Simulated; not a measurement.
# GeSrP2O8, r2SCAN with spin-orbit coupling: a self-consistent calculation at fixed positions

Program: an electronic-structure code (development build), plane waves with its own PAW datasets. The cell is strained, with displaced atoms. It was generated, and needn't be a real material.

## Input

Lengths are in Å, energies in eV and positions fractional. Keys for the starting density, mixing and convergence are left out.

```yaml
crystal:
  lattice:
    - [3.94537, 2.545943, -0.007769]
    - [3.899972, -2.475511, -0.070634]
    - [0.592879, -0.086279, -7.645503]
  atoms:
    - { symbol: Ge, position: [0.990784, 0.985937, 0.989808] }
    - { symbol: Sr, position: [0.005745, 0.983205, 0.495599] }
    - { symbol: P, position: [0.345865, 0.364321, 0.792582] }
    - { symbol: P, position: [0.660456, 0.600493, 0.209628] }
    - { symbol: O, position: [0.231434, 0.231158, 0.949217] }
    - { symbol: O, position: [0.778362, 0.777958, 0.054518] }
    - { symbol: O, position: [0.328768, 0.284356, 0.597017] }
    - { symbol: O, position: [0.686486, 0.687258, 0.396646] }
    - { symbol: O, position: [0.729166, 0.208786, 0.812997] }
    - { symbol: O, position: [0.765136, 0.264933, 0.171618] }
    - { symbol: O, position: [0.27448, 0.750829, 0.196501] }
    - { symbol: O, position: [0.226955, 0.68882, 0.820376] }
kpoints:
  mp_grid: { grid: [4, 4, 3], shift: [0.0, 0.5, 0.0] }
magnetization:
  noncollinear: true
  spin_orbit: true
scf:
  occupations: { method: fermi_dirac }
hamiltonian:
  pseudopotentials: { kind: paw_fr }
  xc: r2scan
basis:
  ecutwfc: 500
```

## Result

- Free energy: -13924.7158 eV per cell, -1160.3930 eV per atom (its zero depends on the PAW datasets)
- Energy extrapolated to zero smearing: -13924.7158 eV per cell
- Valence electrons: 82
- k-points at the start of the run: 24
- Spin: spinor wavefunctions, with every site's spin moment under 0.01 μB

Electrons near each atom are the smooth valence density's integral over a sphere (radii in Å: Ge 1.40, Sr 1.40, P 1.39, O 0.95). The spheres may overlap, only waves up to 11 Å⁻¹ are summed, and the values aren't ionic charges.

| Atom | Electrons |
|---|---|
| Ge 1 | 14.67 |
| Sr 2 | 7.93 |
| P 3 | 10.22 |
| P 4 | 9.31 |
| O 5 | 6.04 |
| O 6 | 6.05 |
| O 7 | 5.83 |
| O 8 | 5.87 |
| O 9 | 5.93 |
| O 10 | 6.05 |
| O 11 | 5.85 |
| O 12 | 6.16 |

Long-wave Fourier components of the smooth valence density, as the integral over the cell of the density times exp(-iG·r), in electrons:

| h k l | d, Å | Re | Im |
|---|---|---|---|
| 0 0 1 | 7.637 | 17.3 | 0.23 |
| 1 0 0 | 4.262 | 11.2 | 0.65 |
| 0 1 0 | 4.186 | 10.6 | 0.70 |
| 1 1 0 | 3.907 | 17.6 | 4.97 |
| 0 0 2 | 3.819 | 9.90 | 1.81 |
| 0 1 1 | 3.780 | 19.7 | 1.01 |
| 1 0 1 | 3.765 | 20.7 | 1.69 |
| 1 0 -1 | 3.680 | -2.59 | 0.66 |
| 1 1 1 | 3.609 | -3.86 | 2.24 |
| 0 1 -1 | 3.570 | -4.91 | -1.22 |
| 1 1 -1 | 3.361 | 20.7 | 3.49 |
| 0 1 2 | 2.921 | 13.0 | 0.68 |
| 1 0 2 | 2.883 | 15.0 | 2.32 |
| 1 1 2 | 2.859 | -4.22 | 1.60 |

This state isn't known to be the ground state.
